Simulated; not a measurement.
# Al2O4H2, HSE06: a self-consistent calculation at fixed positions

Program: an electronic-structure code (development build), plane waves with its own PAW datasets. The cell matches entry 9017380 of the Crystallography Open Database, at 1.050 times its volume per atom.

## Input

Lengths are in Å, energies in eV and positions fractional. Keys for the starting density, mixing and convergence are left out.

```yaml
crystal:
  lattice:
    - [2.922738, 0.0, 0.0]
    - [1.461369, -6.219457, 0.0]
    - [0.0, 0.0, -3.769275]
  atoms:
    - { symbol: Al, position: [0.6834, 0.6332, 0.75] }
    - { symbol: Al, position: [0.3166, 0.3668, 0.25] }
    - { symbol: O, position: [0.2901, 0.4198, 0.7687] }
    - { symbol: O, position: [0.7099, 0.5802, 0.2687] }
    - { symbol: O, position: [0.0818, 0.8364, 0.7656] }
    - { symbol: O, position: [0.9182, 0.1636, 0.2656] }
    - { symbol: H, position: [0.0202, 0.9596, 0.6196] }
    - { symbol: H, position: [0.9798, 0.0404, 0.1196] }
kpoints:
  mp_grid: { grid: [5, 2, 3], shift: [0, 0, 0] }
magnetization:
  spin_polarized: false
scf:
  occupations: { method: fermi_dirac }
hamiltonian:
  pseudopotentials: { kind: paw }
  xc: hse06
basis:
  ecutwfc: 420
```

## Result

The hybrid ran on the mesh above. Its free energy and density were then corrected to a 6×3×5 mesh, by adding the change that a PBE run showed between the two meshes.

- Free energy: -3385.1226 eV per cell, -423.1403 eV per atom (its zero depends on the PAW datasets)
- Valence electrons: 32
- k-points at the start of the run: 12
- Spin: not polarised

Electrons near each atom are the smooth valence density's integral over a sphere (radii in Å: Al 1.40, O 0.95, H 0.66). The spheres may overlap, only waves up to 11 Å⁻¹ are summed, and the values aren't ionic charges.

| Atom | Electrons |
|---|---|
| Al 1 | 3.55 |
| Al 2 | 3.55 |
| O 3 | 5.90 |
| O 4 | 5.90 |
| O 5 | 6.00 |
| O 6 | 6.00 |
| H 7 | 1.12 |
| H 8 | 1.12 |

Long-wave Fourier components of the smooth valence density, as its integral over the cell times exp(-iG·r), in electrons:

| h k l | d, Å | Re | Im |
|---|---|---|---|
| 0 1 0 | 6.220 | -5.13 | 0.00 |
| 0 1 1 | 3.224 | -4.52 | 0.02 |
| 0 1 -1 | 3.224 | 4.52 | 0.02 |
| 0 2 0 | 3.110 | 1.44 | 0.00 |
| 1 0 0 | 2.845 | 6.18 | 0.00 |
| 1 1 0 | 2.845 | 6.18 | 0.00 |
| 0 2 1 | 2.399 | -13.3 | 1.22 |
| 0 2 -1 | 2.399 | 13.3 | 1.22 |
| 1 2 0 | 2.389 | 6.33 | 0.00 |
| 1 -1 0 | 2.389 | 6.33 | 0.00 |
| 1 0 1 | 2.271 | 10.5 | -1.10 |
| 1 0 -1 | 2.271 | -10.5 | -1.10 |
| 1 1 1 | 2.271 | -10.5 | 1.10 |
| 1 1 -1 | 2.271 | 10.5 | 1.10 |

This state isn't known to be the ground state.
